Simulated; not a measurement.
# Sb4Tm2, a composed functional: a self-consistent calculation at fixed positions

Program: an electronic-structure code (development build), plane waves with its own PAW datasets. The cell is a known structure type with other elements put in, then strained and with its atoms displaced. It was generated, and needn't be a real material.

## Input

Lengths are in Å, energies in eV and positions fractional. Keys for the starting density, mixing and convergence are left out.

```yaml
crystal:
  lattice:
    - [4.217562, 0.007005, -0.009168]
    - [0.007005, 4.192505, -0.005235]
    - [-0.018464, -0.010543, 8.53794]
  atoms:
    - { symbol: Sb, position: [0.992576, 0.023742, 0.019778] }
    - { symbol: Sb, position: [0.536105, 0.477868, 0.996111] }
    - { symbol: Sb, position: [0.597074, 0.011411, 0.66849] }
    - { symbol: Sb, position: [0.970678, 0.554821, 0.361058] }
    - { symbol: Tm, position: [0.47227, 0.995303, 0.268435] }
    - { symbol: Tm, position: [0.039847, 0.520646, 0.768226] }
kpoints:
  mp_grid: { grid: [4, 4, 2], shift: [0.0, 0.0, 0.5] }
magnetization:
  spin_polarized: false
scf:
  occupations: { method: cold, width: 0.0217 }
  lower_state_search: "off"
hamiltonian:
  pseudopotentials: { kind: paw }
  xc: { exchange: { rpbe: 0.28, b88: 0.72 }, correlation: pbe }
basis:
  ecutwfc: 420
```

## Result

- Free energy: -51885.8803 eV per cell, -8647.6467 eV per atom (its zero depends on the PAW datasets)
- Energy extrapolated to zero smearing: -51885.8811 eV per cell
- Valence electrons: 106
- k-points at the start of the run: 16
- Spin: not polarised

Electrons near each atom are the smooth valence density's integral over a sphere (radii in Å: Sb 1.40, Tm 1.40). The spheres may overlap, only waves up to 11 Å⁻¹ are summed, and the values aren't ionic charges.

| Atom | Electrons |
|---|---|
| Sb 1 | 13.31 |
| Sb 2 | 13.32 |
| Sb 3 | 13.12 |
| Sb 4 | 13.13 |
| Tm 5 | 21.04 |
| Tm 6 | 21.11 |

Long-wave Fourier components of the smooth valence density, as its integral over the cell times exp(-iG·r), in electrons:

| h k l | d, Å | Re | Im |
|---|---|---|---|
| 0 0 1 | 8.538 | 11.8 | 0.09 |
| 0 0 2 | 4.269 | -22.0 | 7.78 |
| 1 0 0 | 4.218 | 1.84 | 3.71 |
| 0 1 0 | 4.192 | 0.72 | 2.74 |
| 1 0 -1 | 3.788 | 4.24 | -18.9 |
| 1 0 1 | 3.775 | -0.73 | 15.9 |
| 0 1 -1 | 3.767 | -4.40 | 15.1 |
| 0 1 1 | 3.760 | -1.45 | -24.5 |
| 1 0 -2 | 3.007 | -1.81 | -6.38 |
| 0 1 -2 | 2.995 | 0.81 | 13.3 |
| 1 0 2 | 2.994 | 6.72 | 18.1 |
| 0 1 2 | 2.987 | -7.94 | -23.6 |
| 1 1 0 | 2.978 | -27.7 | 7.87 |
| 1 -1 0 | 2.968 | -29.1 | -1.75 |

This state isn't known to be the ground state.
